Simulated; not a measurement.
# PrSi2Fe2, a composed functional: a self-consistent calculation at fixed positions

Program: an electronic-structure code (development build), plane waves with its own PAW datasets. The cell is disordered. It was generated, and needn't be a real material.

## Input

Lengths are in Å, energies in eV and positions fractional. Keys for the starting density, mixing and convergence are left out.

```yaml
crystal:
  lattice:
    - [3.932288, 0.147733, -2.158137]
    - [-0.123148, 6.030336, -0.177603]
    - [0.691523, 0.152748, 3.350977]
  atoms:
    - { symbol: Pr, position: [0.502862, 0.195144, 0.332476] }
    - { symbol: Si, position: [0.226224, 0.755113, 0.610084] }
    - { symbol: Si, position: [0.068673, 0.406873, 0.65768] }
    - { symbol: Fe, position: [0.747258, 0.574374, 0.018863] }
    - { symbol: Fe, position: [0.94443, 0.949951, 0.9989] }
kpoints:
  mp_grid: { grid: [4, 3, 6], shift: [0.0, 0.0, 0.0] }
magnetization:
  spin_polarized: false
scf:
  occupations: { method: fermi_dirac, width: 0.0887 }
  lower_state_search: "off"
hamiltonian:
  pseudopotentials: { kind: paw }
  xc: { exchange: { pbe: 0.51, slater: 0.49 }, correlation: pbe }
basis:
  ecutwfc: 420
```

## Result

- Free energy: -16915.9182 eV per cell, -3383.1836 eV per atom (its zero depends on the PAW datasets)
- Energy extrapolated to zero smearing: -16915.7365 eV per cell
- Valence electrons: 53
- k-points at the start of the run: 38
- Spin: not polarised

Electrons near each atom are the smooth valence density's integral over a sphere (radii in Å: Pr 1.40, Si 1.40, Fe 1.40). The spheres may overlap, only waves up to 11 Å⁻¹ are summed, and the values aren't ionic charges.

| Atom | Electrons |
|---|---|
| Pr 1 | 10.59 |
| Si 2 | 3.40 |
| Si 3 | 3.62 |
| Fe 4 | 15.65 |
| Fe 5 | 15.67 |

Long-wave Fourier components of the smooth valence density, as its integral over the cell times exp(-iG·r), in electrons:

| h k l | d, Å | Re | Im |
|---|---|---|---|
| 0 1 0 | 6.030 | 1.95 | 2.72 |
| 1 0 0 | 4.290 | 6.41 | 15.1 |
| 1 1 0 | 3.553 | 2.18 | 2.90 |
| 1 -1 0 | 3.441 | 13.4 | -15.8 |
| 0 0 1 | 3.275 | 19.1 | -4.83 |
| 1 0 -1 | 3.072 | 10.3 | 10.5 |
| 0 2 0 | 3.015 | 11.1 | -4.87 |
| 0 1 1 | 2.904 | -3.60 | 9.54 |
| 0 1 -1 | 2.853 | 4.03 | 11.3 |
| 1 1 -1 | 2.743 | 1.70 | -7.04 |
| 1 -1 -1 | 2.733 | 22.8 | -7.34 |
| 1 2 0 | 2.507 | 17.3 | 17.9 |
| 1 -2 0 | 2.428 | 4.38 | 0.45 |
| 1 0 1 | 2.299 | 11.7 | 16.1 |

This state isn't known to be the ground state.
